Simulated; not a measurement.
# Bi4O10Ge2, r2SCAN: a self-consistent calculation at fixed positions

Program: an electronic-structure code (development build), plane waves with its own PAW datasets. The cell is strained, with displaced atoms. It was generated, and needn't be a real material. It carries a charge of -2 e.

## Input

Lengths are in Å, energies in eV and positions fractional. Keys for the starting density, mixing and convergence are left out.

```yaml
crystal:
  lattice:
    - [-0.022935, 5.414821, 0.040025]
    - [7.940126, -2.740118, -0.046137]
    - [0.017929, -0.039173, -5.343246]
  atoms:
    - { symbol: Bi, position: [0.383647, 0.334239, 0.752025] }
    - { symbol: Bi, position: [0.618264, 0.661775, 0.238275] }
    - { symbol: Bi, position: [0.039748, 0.661946, 0.74789] }
    - { symbol: Bi, position: [0.942445, 0.339793, 0.250164] }
    - { symbol: O, position: [0.574849, 0.997667, 0.473166] }
    - { symbol: O, position: [0.43009, 0.004541, 0.975212] }
    - { symbol: O, position: [0.25652, 0.188668, 0.337496] }
    - { symbol: O, position: [0.738636, 0.805119, 0.830495] }
    - { symbol: O, position: [0.070616, 0.807641, 0.332631] }
    - { symbol: O, position: [0.932583, 0.188766, 0.827999] }
    - { symbol: Ge, position: [0.6869, 0.997073, 0.774015] }
    - { symbol: Ge, position: [0.311164, 0.998403, 0.279339] }
    - { symbol: O, position: [0.725239, 0.500141, 0.513549] }
    - { symbol: O, position: [0.264133, 0.491015, 0.024593] }
    - { symbol: O, position: [0.233178, 0.497014, 0.523118] }
    - { symbol: O, position: [0.761955, 0.498574, 0.024821] }
kpoints:
  mp_grid: { grid: [4, 3, 4], shift: [0.5, 0.5, 0.0] }
magnetization:
  spin_polarized: false
scf:
  occupations: { method: fermi_dirac }
  lower_state_search: "off"
hamiltonian:
  pseudopotentials: { kind: paw }
  xc: r2scan
total_charge: -2
basis:
  ecutwfc: 500
```

## Result

- Free energy: -63909.0040 eV per cell, -3994.3128 eV per atom (its zero depends on the PAW datasets)
- Energy extrapolated to zero smearing: -63908.9230 eV per cell
- Valence electrons: 150
- k-points at the start of the run: 24
- Spin: not polarised

Electrons near each atom are the smooth valence density's integral over a sphere (radii in Å: Bi 1.40, O 0.95, Ge 1.40). The spheres may overlap, only waves up to 11 Å⁻¹ are summed, and the values aren't ionic charges.

| Atom | Electrons |
|---|---|
| Bi 1 | 12.82 |
| Bi 2 | 12.86 |
| Bi 3 | 12.81 |
| Bi 4 | 12.82 |
| O 5 | 5.94 |
| O 6 | 5.88 |
| O 7 | 5.77 |
| O 8 | 5.79 |
| O 9 | 5.80 |
| O 10 | 5.78 |
| Ge 11 | 15.18 |
| Ge 12 | 15.20 |
| O 13 | 5.78 |
| O 14 | 5.78 |
| O 15 | 5.76 |
| O 16 | 5.80 |

Long-wave Fourier components of the smooth valence density, as the integral over the cell of the density times exp(-iG·r), in electrons:

| h k l | d, Å | Re | Im |
|---|---|---|---|
| 0 1 0 | 7.928 | -5.16 | -0.18 |
| 0 0 1 | 5.343 | 0.05 | -0.21 |
| 1 -1 0 | 5.137 | -4.01 | -1.31 |
| 1 0 0 | 5.111 | -4.97 | 1.23 |
| 0 1 1 | 4.444 | -0.69 | 0.90 |
| 0 1 -1 | 4.417 | -0.98 | -0.53 |
| 0 2 0 | 3.964 | 19.0 | 0.69 |
| 1 -2 0 | 3.798 | -27.7 | 0.32 |
| 1 1 0 | 3.767 | -28.0 | -0.50 |
| 1 -1 -1 | 3.733 | 14.3 | 4.71 |
| 1 0 -1 | 3.715 | 11.4 | 6.25 |
| 1 -1 1 | 3.674 | -12.5 | 6.84 |
| 1 0 1 | 3.672 | -12.8 | 6.46 |
| 0 2 1 | 3.194 | -0.08 | -1.34 |

This state isn't known to be the ground state.
